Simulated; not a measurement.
# F6Cs2CrK, r2SCAN: a self-consistent calculation at fixed positions

Program: an electronic-structure code (development build), plane waves with its own PAW datasets. The cell is a known structure type with other elements put in, at an estimated volume. It was generated, and needn't be a real material.

## Input

Lengths are in Å, energies in eV and positions fractional. Keys for the starting density, mixing and convergence are left out.

```yaml
crystal:
  lattice:
    - [0.0, 6.18866034, 0.0]
    - [6.18866034, 0.0, 0.0]
    - [3.09433068, 3.09433068, -4.53643179]
  atoms:
    - { symbol: F, position: [0.218, 0.218, 0.564] }
    - { symbol: F, position: [0.782, 0.782, 0.436] }
    - { symbol: F, position: [0.21, 0.21, 0.0] }
    - { symbol: F, position: [0.21, 0.79, 0.0] }
    - { symbol: F, position: [0.79, 0.79, 0.0] }
    - { symbol: F, position: [0.79, 0.21, 0.0] }
    - { symbol: Cs, position: [0.25, 0.75, 0.5] }
    - { symbol: Cs, position: [0.75, 0.25, 0.5] }
    - { symbol: Cr, position: [0.0, 0.0, 0.0] }
    - { symbol: K, position: [0.5, 0.5, 0.0] }
kpoints:
  mp_grid: { grid: [4, 4, 4], shift: [0.0, 0.0, 0.0] }
magnetization:
  spin_polarized: false
scf:
  occupations: { method: fermi_dirac }
  lower_state_search: "off"
hamiltonian:
  pseudopotentials: { kind: paw }
  xc: r2scan
basis:
  ecutwfc: 500
```

## Result

- Free energy: -21166.7412 eV per cell, -2116.6741 eV per atom (its zero depends on the PAW datasets)
- Energy extrapolated to zero smearing: -21166.5430 eV per cell
- Valence electrons: 83
- k-points at the start of the run: 13
- Spin: not polarised

Electrons near each atom are the smooth valence density's integral over a sphere (radii in Å: F 0.96, Cs 1.40, Cr 1.40, K 1.40). The spheres may overlap, only waves up to 11 Å⁻¹ are summed, and the values aren't ionic charges.

| Atom | Electrons |
|---|---|
| F 1 | 6.74 |
| F 2 | 6.74 |
| F 3 | 6.78 |
| F 4 | 6.78 |
| F 5 | 6.78 |
| F 6 | 6.78 |
| Cs 7 | 6.70 |
| Cs 8 | 6.70 |
| Cr 9 | 14.77 |
| K 10 | 7.91 |

Long-wave Fourier components of the smooth valence density, as its integral over the cell times exp(-iG·r), in electrons:

| h k l | d, Å | Re | Im |
|---|---|---|---|
| 0 1 0 | 5.113 | 13.8 | 0.00 |
| 0 1 1 | 5.113 | 13.8 | 0.00 |
| 1 0 0 | 5.113 | 13.8 | 0.00 |
| 1 0 1 | 5.113 | 13.8 | 0.00 |
| 0 0 1 | 4.536 | 21.0 | 0.00 |
| 1 1 1 | 4.376 | 21.7 | 0.00 |
| 1 -1 0 | 4.376 | 21.7 | 0.00 |
| 1 1 2 | 3.150 | 12.3 | 0.00 |
| 1 1 0 | 3.150 | 12.3 | 0.00 |
| 1 -1 1 | 3.150 | 12.3 | 0.00 |
| 1 -1 -1 | 3.150 | 12.3 | 0.00 |
| 0 2 1 | 3.094 | 12.5 | 0.00 |
| 2 0 1 | 3.094 | 12.5 | 0.00 |
| 0 1 2 | 2.717 | 3.28 | 0.00 |

This state isn't known to be the ground state.
